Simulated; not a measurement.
# HRh6As4, r2SCAN: a self-consistent calculation at fixed positions

Program: an electronic-structure code (development build), plane waves with its own PAW datasets. The cell is a known structure type with other elements put in, then strained and with its atoms displaced. It was generated, and needn't be a real material.

## Input

Lengths are in Å, energies in eV and positions fractional. Keys for the starting density, mixing and convergence are left out.

```yaml
crystal:
  lattice:
    - [3.536682, 6.121645, -0.136928]
    - [-3.642674, 6.18284, -0.058588]
    - [-0.038917, -0.056076, 3.538134]
  atoms:
    - { symbol: H, position: [0.012548, 0.98786, 0.998119] }
    - { symbol: Rh, position: [0.545094, 0.938488, 0.001511] }
    - { symbol: Rh, position: [0.910545, 0.547107, 0.966911] }
    - { symbol: Rh, position: [0.54592, 0.50966, 0.998859] }
    - { symbol: Rh, position: [0.178833, 0.608226, 0.509169] }
    - { symbol: Rh, position: [0.591521, 0.199262, 0.453474] }
    - { symbol: Rh, position: [0.211377, 0.187799, 0.474571] }
    - { symbol: As, position: [0.308803, 0.360649, 0.991603] }
    - { symbol: As, position: [0.815185, 0.359772, 0.5077] }
    - { symbol: As, position: [0.380877, 0.797587, 0.519401] }
    - { symbol: As, position: [0.82689, 0.810297, 0.545766] }
kpoints:
  mp_grid: { grid: [3, 3, 5], shift: [0.0, 0.0, 0.0] }
magnetization:
  spin_polarized: false
scf:
  occupations: { method: fermi_dirac, width: 0.1078 }
  lower_state_search: "off"
hamiltonian:
  pseudopotentials: { kind: paw }
  xc: r2scan
basis:
  ecutwfc: 500
```

## Result

- Free energy: -57966.9854 eV per cell, -5269.7259 eV per atom (its zero depends on the PAW datasets)
- Energy extrapolated to zero smearing: -57966.8812 eV per cell
- Valence electrons: 163
- k-points at the start of the run: 23
- Spin: not polarised

Electrons near each atom are the smooth valence density's integral over a sphere (radii in Å: H 0.66, Rh 1.40, As 1.40). The spheres may overlap, only waves up to 11 Å⁻¹ are summed, and the values aren't ionic charges.

| Atom | Electrons |
|---|---|
| H 1 | 0.48 |
| Rh 2 | 16.58 |
| Rh 3 | 16.76 |
| Rh 4 | 16.71 |
| Rh 5 | 16.85 |
| Rh 6 | 16.68 |
| Rh 7 | 16.53 |
| As 8 | 15.09 |
| As 9 | 14.59 |
| As 10 | 14.39 |
| As 11 | 14.85 |

Long-wave Fourier components of the smooth valence density, as its integral over the cell times exp(-iG·r), in electrons:

| h k l | d, Å | Re | Im |
|---|---|---|---|
| 0 1 0 | 6.247 | -24.1 | -3.11 |
| 1 0 0 | 6.152 | -20.8 | -0.99 |
| 1 1 0 | 6.149 | -22.6 | 7.53 |
| 1 -1 0 | 3.589 | -12.1 | -3.91 |
| 1 2 0 | 3.587 | -16.3 | -3.19 |
| 0 0 1 | 3.536 | -20.3 | 3.38 |
| 2 1 0 | 3.533 | -10.7 | 1.96 |
| 0 2 0 | 3.123 | -5.40 | 8.08 |
| 1 0 -1 | 3.113 | -12.5 | 1.08 |
| 1 1 -1 | 3.109 | -15.3 | 0.17 |
| 0 1 1 | 3.082 | -24.7 | -1.36 |
| 2 0 0 | 3.076 | -7.76 | 7.00 |
| 2 2 0 | 3.075 | -6.03 | -13.4 |
| 0 1 -1 | 3.073 | -7.15 | 6.12 |

This state isn't known to be the ground state.
